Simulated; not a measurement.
# Ba2EuO6, PBE: a self-consistent calculation at fixed positions

Program: an electronic-structure code (development build), plane waves with its own PAW datasets. The cell is a crystal's, with a point defect. It was generated, and needn't be a real material.

## Input

Lengths are in Å, energies in eV and positions fractional. Keys for the starting density, mixing and convergence are left out.

```yaml
crystal:
  lattice:
    - [0.01277, 4.260593, 4.246401]
    - [4.271987, -0.025705, 4.284876]
    - [4.22248, 4.24956, 0.023803]
  atoms:
    - { symbol: Ba, position: [0.235549, 0.256882, 0.258415] }
    - { symbol: Ba, position: [0.730456, 0.749385, 0.742037] }
    - { symbol: Eu, position: [0.473049, 0.519297, 0.517831] }
    - { symbol: O, position: [0.745218, 0.250047, 0.254091] }
    - { symbol: O, position: [0.226499, 0.7655, 0.244388] }
    - { symbol: O, position: [0.239253, 0.772841, 0.770468] }
    - { symbol: O, position: [0.7651, 0.23164, 0.753985] }
    - { symbol: O, position: [0.231252, 0.246333, 0.760707] }
    - { symbol: O, position: [0.778531, 0.767162, 0.213376] }
kpoints:
  mp_grid: { grid: [4, 4, 4], shift: [0.5, 0.0, 0.0] }
magnetization:
  spin_polarized: false
scf:
  occupations: { method: fermi_dirac }
  lower_state_search: "off"
hamiltonian:
  pseudopotentials: { kind: paw }
  xc: pbe
basis:
  ecutwfc: 420
```

## Result

- Free energy: -24064.1339 eV per cell, -2673.7927 eV per atom (its zero depends on the PAW datasets)
- Energy extrapolated to zero smearing: -24063.8946 eV per cell
- Valence electrons: 73
- k-points at the start of the run: 32
- Spin: not polarised

Electrons near each atom are the smooth valence density's integral over a sphere (radii in Å: Ba 1.40, Eu 1.40, O 0.95). The spheres may overlap, only waves up to 11 Å⁻¹ are summed, and the values aren't ionic charges.

| Atom | Electrons |
|---|---|
| Ba 1 | 7.33 |
| Ba 2 | 7.33 |
| Eu 3 | 15.10 |
| O 4 | 5.40 |
| O 5 | 5.41 |
| O 6 | 5.44 |
| O 7 | 5.40 |
| O 8 | 5.42 |
| O 9 | 5.37 |

Long-wave Fourier components of the smooth valence density, as its integral over the cell times exp(-iG·r), in electrons:

| h k l | d, Å | Re | Im |
|---|---|---|---|
| 0 1 0 | 4.956 | -10.7 | 1.50 |
| 1 1 1 | 4.916 | -9.62 | 0.83 |
| 1 0 0 | 4.896 | -9.97 | -2.22 |
| 0 0 1 | 4.880 | -11.2 | 1.55 |
| 1 0 1 | 4.268 | 11.8 | -0.56 |
| 1 1 0 | 4.253 | 12.0 | 0.50 |
| 0 1 1 | 4.240 | 11.5 | -0.50 |
| 1 2 1 | 3.025 | 7.76 | 0.92 |
| 1 -1 0 | 3.021 | 7.47 | 2.54 |
| 0 1 -1 | 3.018 | 7.97 | 0.87 |
| 2 1 1 | 3.008 | 7.64 | 1.46 |
| 1 1 2 | 2.995 | 7.46 | 0.83 |
| 1 0 -1 | 2.981 | 7.50 | 3.42 |
| 1 -1 1 | 2.583 | -9.47 | -1.46 |

This state isn't known to be the ground state.
